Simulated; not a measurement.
# Ba2Zn2S2O2, r2SCAN: a self-consistent calculation at fixed positions

Program: an electronic-structure code (development build), plane waves with its own PAW datasets. The cell is strained, with displaced atoms. It was generated, and needn't be a real material.

## Input

Lengths are in Å, energies in eV and positions fractional. Keys for the starting density, mixing and convergence are left out.

```yaml
crystal:
  lattice:
    - [3.998199, 0.06368, 0.025536]
    - [1.895797, -6.466785, -0.103682]
    - [-0.03943, -0.110842, -6.330963]
  atoms:
    - { symbol: Ba, position: [0.421785, 0.193116, 0.793375] }
    - { symbol: Ba, position: [0.630897, 0.768595, 0.2449] }
    - { symbol: Zn, position: [0.06754, 0.805439, 0.750808] }
    - { symbol: Zn, position: [0.926456, 0.186869, 0.219687] }
    - { symbol: S, position: [0.716808, 0.598459, 0.735708] }
    - { symbol: S, position: [0.277027, 0.373054, 0.247307] }
    - { symbol: O, position: [0.992469, 0.006751, 0.995335] }
    - { symbol: O, position: [0.955129, 0.994339, 0.498508] }
kpoints:
  mp_grid: { grid: [5, 3, 3], shift: [0.5, 0.0, 0.5] }
magnetization:
  spin_polarized: false
scf:
  occupations: { method: fermi_dirac }
  lower_state_search: "off"
hamiltonian:
  pseudopotentials: { kind: paw }
  xc: r2scan
basis:
  ecutwfc: 500
```

## Result

- Free energy: -21539.2458 eV per cell, -2692.4057 eV per atom (its zero depends on the PAW datasets)
- Energy extrapolated to zero smearing: -21539.2458 eV per cell
- Valence electrons: 68
- k-points at the start of the run: 23
- Spin: not polarised

Electrons near each atom are the smooth valence density's integral over a sphere (radii in Å: Ba 1.40, Zn 1.40, S 1.32, O 0.95). The spheres may overlap, only waves up to 11 Å⁻¹ are summed, and the values aren't ionic charges.

| Atom | Electrons |
|---|---|
| Ba 1 | 7.38 |
| Ba 2 | 7.35 |
| Zn 3 | 11.51 |
| Zn 4 | 11.75 |
| S 5 | 5.39 |
| S 6 | 5.48 |
| O 7 | 5.72 |
| O 8 | 5.63 |

Long-wave Fourier components of the smooth valence density, as the integral over the cell of the density times exp(-iG·r), in electrons:

| h k l | d, Å | Re | Im |
|---|---|---|---|
| 0 1 0 | 6.493 | 15.2 | -0.16 |
| 0 0 1 | 6.328 | 3.90 | 0.05 |
| 0 1 1 | 4.613 | -11.3 | -3.18 |
| 0 1 -1 | 4.454 | 14.3 | -4.20 |
| 1 0 0 | 3.854 | 18.0 | 3.27 |
| 1 1 0 | 3.786 | 12.3 | 2.18 |
| 1 0 -1 | 3.324 | -5.38 | -0.73 |
| 1 0 1 | 3.260 | 6.77 | -1.55 |
| 1 1 -1 | 3.250 | 12.1 | -2.23 |
| 1 1 1 | 3.248 | -10.7 | -0.98 |
| 0 2 0 | 3.247 | -9.13 | -2.19 |
| 0 0 2 | 3.164 | -19.8 | -1.67 |
| 1 -1 0 | 2.984 | 14.6 | 0.48 |
| 0 2 1 | 2.931 | -5.19 | -0.97 |

This state isn't known to be the ground state.
